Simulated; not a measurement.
# Mn2, PBE: a self-consistent calculation at fixed positions

Program: an electronic-structure code (development build), plane waves with its own PAW datasets. The cell is a known structure type with other elements put in, at an estimated volume. It was generated, and needn't be a real material.

## Input

Lengths are in Å, energies in eV and positions fractional. Keys for the starting density, mixing and convergence are left out.

```yaml
crystal:
  lattice:
    - [2.62409436, 0.0, 0.0]
    - [0.0, 2.62409436, 0.0]
    - [0.0, 0.0, 3.71102983]
  atoms:
    - { symbol: Mn, position: [0.0, 0.0, 0.0], spin: 4.41, spin_axis: [0.0, 0.0, 1.0] }
    - { symbol: Mn, position: [0.5, 0.5, 0.5], spin: 4.41, spin_axis: [0.86603, 0.0, 0.5] }
kpoints:
  mp_grid: { grid: [7, 7, 5], shift: [0.0, 0.0, 0.5] }
magnetization:
  noncollinear: true
  spin_orbit: false
scf:
  occupations: { method: fermi_dirac }
hamiltonian:
  pseudopotentials: { kind: paw }
  xc: pbe
basis:
  ecutwfc: 420
```

## Result

The moments were held by a constraint that the input above leaves out: spin_locking {"lock_directions": true}.

- Free energy: -7797.1103 eV per cell, -3898.5551 eV per atom (its zero depends on the PAW datasets)
- Energy extrapolated to zero smearing: -7797.0485 eV per cell
- Valence electrons: 30
- k-points at the start of the run: 30
- Spin: spinor wavefunctions
- Total spin moment of the cell: about (0.6, 0.0, 1.1) μB

Electrons near each atom are the smooth valence density's integral over a sphere (radii in Å: Mn 1.40). The spheres may overlap, only waves up to 11 Å⁻¹ are summed, and the values aren't ionic charges. The spin moments are the program's own, under a smooth weight round each atom that overlaps its neighbours', so an atom can show some of a neighbour's spin and they needn't add up to the total.

| Atom | Electrons | Spin moment (x, y, z), μB |
|---|---|---|
| Mn 1 | 14.68 | 0.01, 0.00, 0.70 |
| Mn 2 | 14.68 | 0.60, 0.00, 0.36 |

Long-wave Fourier components of the smooth valence density, as its integral over the cell times exp(-iG·r), in electrons:

| h k l | d, Å | Re | Im |
|---|---|---|---|
| 0 1 1 | 2.143 | 15.9 | 0.00 |
| 0 1 -1 | 2.143 | 15.9 | 0.00 |
| 1 0 1 | 2.143 | 15.9 | 0.00 |
| 1 0 -1 | 2.143 | 15.9 | 0.00 |
| 1 1 0 | 1.855 | 13.7 | 0.00 |
| 1 -1 0 | 1.855 | 13.7 | 0.00 |
| 0 0 2 | 1.855 | 13.7 | 0.00 |
| 0 2 0 | 1.312 | 8.23 | 0.00 |
| 2 0 0 | 1.312 | 8.23 | 0.00 |
| 1 1 2 | 1.312 | 8.23 | 0.00 |
| 1 1 -2 | 1.312 | 8.23 | 0.00 |
| 1 -1 2 | 1.312 | 8.23 | 0.00 |
| 1 -1 -2 | 1.312 | 8.23 | 0.00 |
| 1 2 1 | 1.119 | 5.67 | 0.00 |
